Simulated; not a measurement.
# Cd4P3K, PBE: a self-consistent calculation at fixed positions

Program: an electronic-structure code (development build), plane waves with its own PAW datasets. The cell is a known structure type with other elements put in, then strained and with its atoms displaced. It was generated, and needn't be a real material.

## Input

Lengths are in Å, energies in eV and positions fractional. Keys for the starting density, mixing and convergence are left out.

```yaml
crystal:
  lattice:
    - [4.093479, -0.024445, -0.00395]
    - [-0.024445, 4.068693, 0.032767]
    - [-0.009553, 0.079252, 9.867238]
  atoms:
    - { symbol: Cd, position: [0.966149, 0.510619, 0.149143] }
    - { symbol: Cd, position: [0.504554, 0.000543, 0.168672] }
    - { symbol: Cd, position: [0.992834, 0.499067, 0.843041] }
    - { symbol: Cd, position: [0.517408, 0.995516, 0.833205] }
    - { symbol: P, position: [0.507801, 0.52119, 0.992115] }
    - { symbol: P, position: [0.971515, 0.969978, 0.293813] }
    - { symbol: P, position: [0.001328, 0.996003, 0.700549] }
    - { symbol: K, position: [0.501668, 0.499958, 0.506275] }
kpoints:
  mp_grid: { grid: [5, 5, 2], shift: [0.0, 0.5, 0.0] }
magnetization:
  spin_polarized: false
scf:
  occupations: { method: fermi_dirac, width: 0.06 }
  lower_state_search: "off"
hamiltonian:
  pseudopotentials: { kind: paw }
  xc: pbe
basis:
  ecutwfc: 420
```

## Result

- Free energy: -36821.1866 eV per cell, -4602.6483 eV per atom (its zero depends on the PAW datasets)
- Energy extrapolated to zero smearing: -36821.1865 eV per cell
- Valence electrons: 104
- k-points at the start of the run: 26
- Spin: not polarised

Electrons near each atom are the smooth valence density's integral over a sphere (radii in Å: Cd 1.40, P 1.39, K 1.40). The spheres may overlap, only waves up to 11 Å⁻¹ are summed, and the values aren't ionic charges.

| Atom | Electrons |
|---|---|
| Cd 1 | 19.12 |
| Cd 2 | 19.12 |
| Cd 3 | 19.13 |
| Cd 4 | 19.14 |
| P 5 | 4.95 |
| P 6 | 4.83 |
| P 7 | 4.77 |
| K 8 | 7.82 |

Long-wave Fourier components of the smooth valence density, as its integral over the cell times exp(-iG·r), in electrons:

| h k l | d, Å | Re | Im |
|---|---|---|---|
| 0 0 1 | 9.866 | 34.3 | 0.94 |
| 0 0 2 | 4.933 | -24.6 | -0.79 |
| 1 0 0 | 4.093 | -3.46 | 6.98 |
| 0 1 0 | 4.068 | -3.16 | 2.38 |
| 1 0 -1 | 3.783 | 2.42 | 2.80 |
| 0 1 1 | 3.782 | 0.24 | 0.05 |
| 1 0 1 | 3.778 | 5.33 | 3.79 |
| 0 1 -1 | 3.740 | -1.52 | 1.83 |
| 0 0 3 | 3.289 | -55.8 | -0.36 |
| 0 1 2 | 3.164 | -14.9 | 0.16 |
| 1 0 -2 | 3.153 | -7.02 | -2.02 |
| 1 0 2 | 3.147 | -4.90 | -2.44 |
| 0 1 -2 | 3.114 | -15.4 | -1.19 |
| 1 -1 0 | 2.903 | -41.9 | -1.99 |

This state isn't known to be the ground state.
